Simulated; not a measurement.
# Cu2Ir4S8, r2SCAN: a self-consistent calculation at fixed positions

Program: an electronic-structure code (development build), plane waves with its own PAW datasets. The cell is strained, with displaced atoms. It was generated, and needn't be a real material.

## Input

Lengths are in Å, energies in eV and positions fractional. Keys for the starting density, mixing and convergence are left out.

```yaml
crystal:
  lattice:
    - [-0.066661, 5.082039, 4.870531]
    - [4.862001, -0.057341, 4.861211]
    - [4.897638, 5.108356, -0.092978]
  atoms:
    - { symbol: Cu, position: [0.058125, 0.987203, 0.951526] }
    - { symbol: Cu, position: [0.166196, 0.284522, 0.271817] }
    - { symbol: Ir, position: [0.630843, 0.574039, 0.667194] }
    - { symbol: Ir, position: [0.091906, 0.662272, 0.592548] }
    - { symbol: Ir, position: [0.644624, 0.618716, 0.159521] }
    - { symbol: Ir, position: [0.662096, 0.050228, 0.659162] }
    - { symbol: S, position: [0.417113, 0.365876, 0.445786] }
    - { symbol: S, position: [0.447392, 0.874184, 0.847786] }
    - { symbol: S, position: [0.374905, 0.365499, 0.862306] }
    - { symbol: S, position: [0.807515, 0.476949, 0.855307] }
    - { symbol: S, position: [0.823276, 0.423616, 0.377636] }
    - { symbol: S, position: [0.859141, 0.902094, 0.833781] }
    - { symbol: S, position: [0.412442, 0.860453, 0.356397] }
    - { symbol: S, position: [0.850514, 0.901064, 0.379353] }
kpoints:
  mp_grid: { grid: [3, 3, 3], shift: [0.0, 0.0, 0.0] }
magnetization:
  spin_polarized: false
scf:
  occupations: { method: tetrahedron }
  lower_state_search: "off"
hamiltonian:
  pseudopotentials: { kind: paw }
  xc: r2scan
basis:
  ecutwfc: 500
```

## Result

- Free energy: -68299.5093 eV per cell, -4878.5364 eV per atom (its zero depends on the PAW datasets)
- Valence electrons: 154
- k-points at the start of the run: 14
- Spin: not polarised

Electrons near each atom are the smooth valence density's integral over a sphere (radii in Å: Cu 1.40, Ir 1.40, S 1.32). The spheres may overlap, only waves up to 11 Å⁻¹ are summed, and the values aren't ionic charges.

| Atom | Electrons |
|---|---|
| Cu 1 | 18.40 |
| Cu 2 | 18.69 |
| Ir 3 | 16.66 |
| Ir 4 | 16.10 |
| Ir 5 | 16.65 |
| Ir 6 | 17.30 |
| S 7 | 5.48 |
| S 8 | 6.26 |
| S 9 | 5.38 |
| S 10 | 6.26 |
| S 11 | 6.30 |
| S 12 | 6.29 |
| S 13 | 5.56 |
| S 14 | 5.65 |

Long-wave Fourier components of the smooth valence density, as its integral over the cell times exp(-iG·r), in electrons:

| h k l | d, Å | Re | Im |
|---|---|---|---|
| 0 0 1 | 5.811 | -8.26 | 11.9 |
| 1 0 0 | 5.771 | 4.46 | 11.5 |
| 0 1 0 | 5.752 | -4.88 | 11.1 |
| 1 1 1 | 5.666 | -11.6 | -4.66 |
| 1 0 1 | 5.123 | -9.27 | -9.03 |
| 0 1 1 | 4.912 | -0.49 | 11.7 |
| 1 1 0 | 4.911 | -2.45 | -9.36 |
| 0 1 -1 | 3.575 | 30.7 | -11.9 |
| 1 -1 0 | 3.557 | 30.6 | -1.17 |
| 1 1 2 | 3.534 | 33.1 | 17.0 |
| 2 1 1 | 3.516 | 28.0 | -2.58 |
| 1 0 -1 | 3.510 | 24.5 | 1.60 |
| 1 2 1 | 3.437 | 33.2 | -9.91 |
| 1 0 2 | 3.080 | 33.9 | 9.08 |

This state isn't known to be the ground state.
